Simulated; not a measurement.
# Sn2Ti2Pt2, a composed functional: a self-consistent calculation at fixed positions

Program: an electronic-structure code (development build), plane waves with its own PAW datasets. The cell is strained, with displaced atoms. It was generated, and needn't be a real material.

## Input

Lengths are in Å, energies in eV and positions fractional. Keys for the starting density, mixing and convergence are left out.

```yaml
crystal:
  lattice:
    - [-6.295189, 3.026564, 3.12745]
    - [3.179265, 0.017316, 3.173475]
    - [3.192056, 3.110963, 0.004525]
  atoms:
    - { symbol: Sn, position: [0.240939, 0.726272, 0.733534], spin: 0.0 }
    - { symbol: Sn, position: [0.758153, 0.261313, 0.229873], spin: 0.0 }
    - { symbol: Ti, position: [0.999012, 0.998007, 0.996601], spin: 1.0 }
    - { symbol: Ti, position: [0.485999, 0.507466, 0.503423], spin: 1.0 }
    - { symbol: Pt, position: [0.117146, 0.355899, 0.354724], spin: 0.0 }
    - { symbol: Pt, position: [0.622596, 0.868268, 0.839814], spin: 0.0 }
kpoints:
  mp_grid: { grid: [2, 3, 3], shift: [0, 0, 0] }
magnetization:
  spin_polarized: true
scf:
  occupations: { method: fermi_dirac }
hamiltonian:
  pseudopotentials: { kind: paw }
  xc:
    exchange: pbe
    correlation: pbe
    exx: { coeff: 0.389, omega: 0.201 }
basis:
  ecutwfc: 420
```

## Result

The hybrid ran on the mesh above. Its free energy and density were then corrected to a 3×5×5 mesh, by adding the change that a PBE run showed between the two meshes.

- Free energy: -42117.4131 eV per cell, -7019.5688 eV per atom (its zero depends on the PAW datasets)
- Valence electrons: 88
- k-points at the start of the run: 10
- Spin: collinear, with every site's spin moment under 0.01 μB

Electrons near each atom are the smooth valence density's integral over a sphere (radii in Å: Sn 1.40, Ti 1.40, Pt 1.40). The spheres may overlap, only waves up to 11 Å⁻¹ are summed, and the values aren't ionic charges.

| Atom | Electrons |
|---|---|
| Sn 1 | 12.40 |
| Sn 2 | 12.41 |
| Ti 3 | 10.66 |
| Ti 4 | 10.63 |
| Pt 5 | 17.34 |
| Pt 6 | 17.23 |

Long-wave Fourier components of the smooth valence density, as the integral over the cell of the density times exp(-iG·r), in electrons:

| h k l | d, Å | Re | Im |
|---|---|---|---|
| 1 0 0 | 7.173 | 1.77 | -0.44 |
| 1 -1 -1 | 3.833 | 1.33 | -2.25 |
| 0 1 0 | 3.812 | -1.33 | -0.24 |
| 0 0 1 | 3.757 | -0.78 | 1.09 |
| 0 1 1 | 3.645 | -8.73 | 21.4 |
| 1 0 -1 | 3.639 | 1.22 | 28.0 |
| 1 -1 0 | 3.618 | -1.28 | 27.0 |
| 2 0 0 | 3.587 | -0.89 | -23.7 |
| 2 -1 -1 | 3.166 | 9.08 | 3.50 |
| 1 1 0 | 3.161 | 8.99 | -1.43 |
| 1 0 1 | 3.085 | 9.25 | -1.95 |
| 2 0 -1 | 2.898 | -2.81 | 0.12 |
| 1 1 1 | 2.871 | -2.48 | -0.11 |
| 2 -1 0 | 2.853 | 0.29 | -1.56 |

This state isn't known to be the ground state.
